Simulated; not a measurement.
# O, PBE: a self-consistent calculation at fixed positions

Program: an electronic-structure code (development build), plane waves with its own PAW datasets. The system is an isolated atom, molecule or cluster in a periodic box.

## Input

Lengths are in Å, energies in eV and positions fractional. Keys for the starting density, mixing and convergence are left out.

```yaml
crystal:
  lattice:
    - [5.799129, 0.0, 0.0]
    - [0.0, 8.794913, 0.0]
    - [0.0, 0.0, 7.83885]
  atoms:
    - { symbol: O, position: [0.887728, 0.224164, 0.16634] }
kpoints:
  mp_grid: { grid: [1, 1, 1], shift: [0.0, 0.0, 0.0] }
magnetization:
  spin_polarized: false
scf:
  occupations: { method: fermi_dirac }
  lower_state_search: "off"
hamiltonian:
  pseudopotentials: { kind: paw }
  xc: pbe
basis:
  ecutwfc: 420
```

## Result

- Free energy: -560.3332 eV per cell, -560.3332 eV per atom (its zero depends on the PAW datasets)
- Energy extrapolated to zero smearing: -560.1422 eV per cell
- Valence electrons: 6
- k-points at the start of the run: 1
- Spin: not polarised

Electrons near each atom are the smooth valence density's integral over a sphere (radii in Å: O 0.95). The spheres may overlap, only waves up to 11 Å⁻¹ are summed, and the values aren't ionic charges.

| Atom | Electrons |
|---|---|
| O 1 | 5.00 |

Long-wave Fourier components of the smooth valence density, as its integral over the cell times exp(-iG·r), in electrons:

| h k l | d, Å | Re | Im |
|---|---|---|---|
| 0 1 0 | 8.795 | 0.93 | -5.65 |
| 0 0 1 | 7.839 | 2.84 | -4.90 |
| 0 1 1 | 5.852 | -4.19 | -3.44 |
| 0 1 -1 | 5.852 | 5.06 | -1.92 |
| 1 0 0 | 5.799 | 4.12 | 3.51 |
| 1 1 0 | 4.841 | 3.95 | -3.35 |
| 1 -1 0 | 4.841 | -2.68 | 4.44 |
| 1 0 1 | 4.662 | 4.83 | -1.71 |
| 1 0 -1 | 4.662 | -0.92 | 5.04 |
| 0 2 0 | 4.397 | -4.76 | -1.60 |
| 1 1 1 | 4.119 | -0.87 | -4.83 |
| 1 1 -1 | 4.119 | 4.62 | 1.65 |
| 1 -1 1 | 4.119 | 2.36 | 4.30 |
| 1 -1 -1 | 4.119 | -4.91 | -0.09 |

This state isn't known to be the ground state.
